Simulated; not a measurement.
# Th4Se8, a composed functional: a self-consistent calculation at fixed positions

Program: an electronic-structure code (development build), plane waves with its own PAW datasets. The cell matches entry 9009201 of the Crystallography Open Database, at 0.985 times its volume per atom.

## Input

Lengths are in Å, energies in eV and positions fractional. Keys for the starting density, mixing and convergence are left out.

```yaml
crystal:
  lattice:
    - [9.01829024, 0.0, 0.0]
    - [0.0, 7.57162276, 0.0]
    - [0.0, 0.0, 4.39770994]
  atoms:
    - { symbol: Th, position: [0.125, 0.25, 0.25] }
    - { symbol: Th, position: [0.875, 0.75, 0.75] }
    - { symbol: Th, position: [0.625, 0.25, 0.75] }
    - { symbol: Th, position: [0.375, 0.75, 0.25] }
    - { symbol: Se, position: [0.07, 0.88, 0.25] }
    - { symbol: Se, position: [0.93, 0.12, 0.75] }
    - { symbol: Se, position: [0.57, 0.62, 0.75] }
    - { symbol: Se, position: [0.43, 0.38, 0.25] }
    - { symbol: Se, position: [0.82, 0.47, 0.25] }
    - { symbol: Se, position: [0.18, 0.53, 0.75] }
    - { symbol: Se, position: [0.32, 0.03, 0.75] }
    - { symbol: Se, position: [0.68, 0.97, 0.25] }
kpoints:
  mp_grid: { grid: [2, 3, 4], shift: [0.0, 0.0, 0.0] }
magnetization:
  spin_polarized: false
scf:
  occupations: { method: fermi_dirac }
  lower_state_search: "off"
hamiltonian:
  pseudopotentials: { kind: paw }
  xc: { exchange: r2scan, correlation: pbe }
basis:
  ecutwfc: 500
```

## Result

- Free energy: -96815.4284 eV per cell, -8067.9524 eV per atom (its zero depends on the PAW datasets)
- Energy extrapolated to zero smearing: -96815.4278 eV per cell
- Valence electrons: 176
- k-points at the start of the run: 12
- Spin: not polarised

Electrons near each atom are the smooth valence density's integral over a sphere (radii in Å: Th 1.40, Se 1.40). The spheres may overlap, only waves up to 11 Å⁻¹ are summed, and the values aren't ionic charges.

| Atom | Electrons |
|---|---|
| Th 1 | 8.44 |
| Th 2 | 8.44 |
| Th 3 | 8.44 |
| Th 4 | 8.44 |
| Se 5 | 15.36 |
| Se 6 | 15.36 |
| Se 7 | 15.36 |
| Se 8 | 15.36 |
| Se 9 | 15.15 |
| Se 10 | 15.15 |
| Se 11 | 15.15 |
| Se 12 | 15.15 |

Long-wave Fourier components of the smooth valence density, as its integral over the cell times exp(-iG·r), in electrons:

| h k l | d, Å | Re | Im |
|---|---|---|---|
| 1 1 0 | 5.799 | 13.9 | 0.00 |
| 1 -1 0 | 5.799 | 13.9 | 0.00 |
| 2 0 0 | 4.509 | 0.17 | 0.00 |
| 1 0 1 | 3.953 | 7.78 | 0.00 |
| 1 0 -1 | 3.953 | -7.78 | 0.00 |
| 2 1 0 | 3.874 | 11.1 | 0.00 |
| 2 -1 0 | 3.874 | -11.1 | 0.00 |
| 0 2 0 | 3.786 | 27.3 | 0.00 |
| 1 1 1 | 3.504 | 11.9 | 0.00 |
| 1 1 -1 | 3.504 | -11.9 | 0.00 |
| 1 -1 1 | 3.504 | -11.9 | 0.00 |
| 1 -1 -1 | 3.504 | 11.9 | 0.00 |
| 1 2 0 | 3.491 | 4.52 | 0.00 |
| 1 -2 0 | 3.491 | -4.52 | 0.00 |

This state isn't known to be the ground state.
